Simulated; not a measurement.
# GeAsO4, LC-ωPBE: a self-consistent calculation at fixed positions

Program: an electronic-structure code (development build), plane waves with its own PAW datasets. The cell is a known structure type with other elements put in, at an estimated volume. It was generated, and needn't be a real material.

## Input

Lengths are in Å, energies in eV and positions fractional. Keys for the starting density, mixing and convergence are left out.

```yaml
crystal:
  lattice:
    - [-2.49108, 2.49108, 3.375668]
    - [2.49108, -2.49108, 3.375668]
    - [2.49108, 2.49108, -3.375668]
  atoms:
    - { symbol: Ge, position: [0.0, 0.0, 0.0] }
    - { symbol: As, position: [0.25, 0.75, 0.5] }
    - { symbol: O, position: [0.389, 0.35, 0.503] }
    - { symbol: O, position: [0.65, 0.153, 0.039] }
    - { symbol: O, position: [0.847, 0.886, 0.497] }
    - { symbol: O, position: [0.114, 0.611, 0.961] }
kpoints:
  mp_grid: { grid: [3, 3, 3], shift: [0, 0, 0] }
magnetization:
  spin_polarized: false
scf:
  occupations: { method: fermi_dirac, width: 0.0231 }
hamiltonian:
  pseudopotentials: { kind: paw }
  xc: lc_wpbe
basis:
  ecutwfc: 420
```

## Result

The hybrid ran on the mesh above. Its free energy and density were then corrected to a 5×5×5 mesh, by adding the change that a PBE run showed between the two meshes.

- Free energy: -11416.2903 eV per cell, -1902.7150 eV per atom (its zero depends on the PAW datasets)
- Valence electrons: 53
- k-points at the start of the run: 6
- Spin: not polarised

Electrons near each atom are the smooth valence density's integral over a sphere (radii in Å: Ge 1.40, As 1.40, O 0.95). The spheres may overlap, only waves up to 11 Å⁻¹ are summed, and the values aren't ionic charges.

| Atom | Electrons |
|---|---|
| Ge 1 | 13.34 |
| As 2 | 13.69 |
| O 3 | 5.51 |
| O 4 | 5.51 |
| O 5 | 5.51 |
| O 6 | 5.51 |

Long-wave Fourier components of the smooth valence density, as its integral over the cell times exp(-iG·r), in electrons:

| h k l | d, Å | Re | Im |
|---|---|---|---|
| 0 1 0 | 4.009 | 10.6 | 9.56 |
| 0 1 -1 | 4.009 | 10.6 | -9.56 |
| 1 0 0 | 4.009 | 10.6 | -9.56 |
| 1 0 -1 | 4.009 | 10.6 | 9.56 |
| 0 0 1 | 3.523 | -0.79 | 0.00 |
| 1 -1 0 | 3.523 | -0.79 | 0.00 |
| 1 1 -1 | 3.376 | 1.26 | 0.00 |
| 1 -1 1 | 2.491 | 2.19 | 0.00 |
| 1 -1 -1 | 2.491 | 2.19 | 0.00 |
| 0 2 -1 | 2.437 | 17.0 | -14.7 |
| 1 1 0 | 2.437 | 17.0 | 14.7 |
| 1 1 -2 | 2.437 | 17.0 | 14.7 |
| 2 0 -1 | 2.437 | 17.0 | -14.7 |
| 0 1 1 | 2.116 | 5.59 | -8.59 |

This state isn't known to be the ground state.
